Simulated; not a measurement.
# OH, PBE: a self-consistent calculation at fixed positions

Program: an electronic-structure code (development build), plane waves with its own PAW datasets. The system is an isolated atom, molecule or cluster in a periodic box.

## Input

Lengths are in Å, energies in eV and positions fractional. Keys for the starting density, mixing and convergence are left out.

```yaml
crystal:
  lattice:
    - [11.647221, 0.0, 0.0]
    - [0.0, 11.143367, 0.0]
    - [0.0, 0.0, 11.614461]
  atoms:
    - { symbol: O, position: [0.468582017, 0.497518366, 0.528052977], spin: 1.0 }
    - { symbol: H, position: [0.531417983, 0.502481634, 0.471947023], spin: 0.0 }
kpoints:
  mp_grid: { grid: [1, 1, 1], shift: [0.0, 0.0, 0.0] }
magnetization:
  spin_polarized: true
scf:
  occupations: { method: fermi_dirac }
hamiltonian:
  pseudopotentials: { kind: paw }
  xc: pbe
basis:
  ecutwfc: 420
```

## Result

- Free energy: -580.2202 eV per cell, -290.1101 eV per atom (its zero depends on the PAW datasets)
- Energy extrapolated to zero smearing: -580.2136 eV per cell
- Valence electrons: 7
- k-points at the start of the run: 1
- Spin: collinear
- Total spin moment of the cell: about 1.0 μB

Electrons near each atom are the smooth valence density's integral over a sphere (radii in Å: O 0.95, H 0.66). The spheres may overlap, only waves up to 11 Å⁻¹ are summed, and the values aren't ionic charges. The spin moments are the program's own, from other spheres that don't overlap.

| Atom | Electrons | Spin moment, μB |
|---|---|---|
| O 1 | 5.47 | 0.33 |
| H 2 | 1.02 | -0.01 |

Long-wave Fourier components of the smooth valence density, as its integral over the cell times exp(-iG·r), in electrons:

| h k l | d, Å | Re | Im |
|---|---|---|---|
| 1 0 0 | 11.647 | -6.69 | -1.09 |
| 0 0 1 | 11.614 | -6.72 | 0.97 |
| 0 1 0 | 11.143 | -6.78 | -0.09 |
| 1 0 1 | 8.224 | 6.67 | 0.11 |
| 1 0 -1 | 8.224 | 6.19 | 1.96 |
| 1 1 0 | 8.052 | 6.46 | 1.13 |
| 1 -1 0 | 8.052 | 6.50 | 0.97 |
| 0 1 1 | 8.041 | 6.52 | -0.86 |
| 0 1 -1 | 8.041 | 6.49 | 1.02 |
| 1 1 1 | 6.617 | -6.46 | -0.19 |
| 1 1 -1 | 6.617 | -5.97 | -1.98 |
| 1 -1 1 | 6.617 | -6.46 | -0.03 |
| 1 -1 -1 | 6.617 | -6.03 | -1.83 |
| 2 0 0 | 5.824 | 5.86 | 1.97 |

This state isn't known to be the ground state.
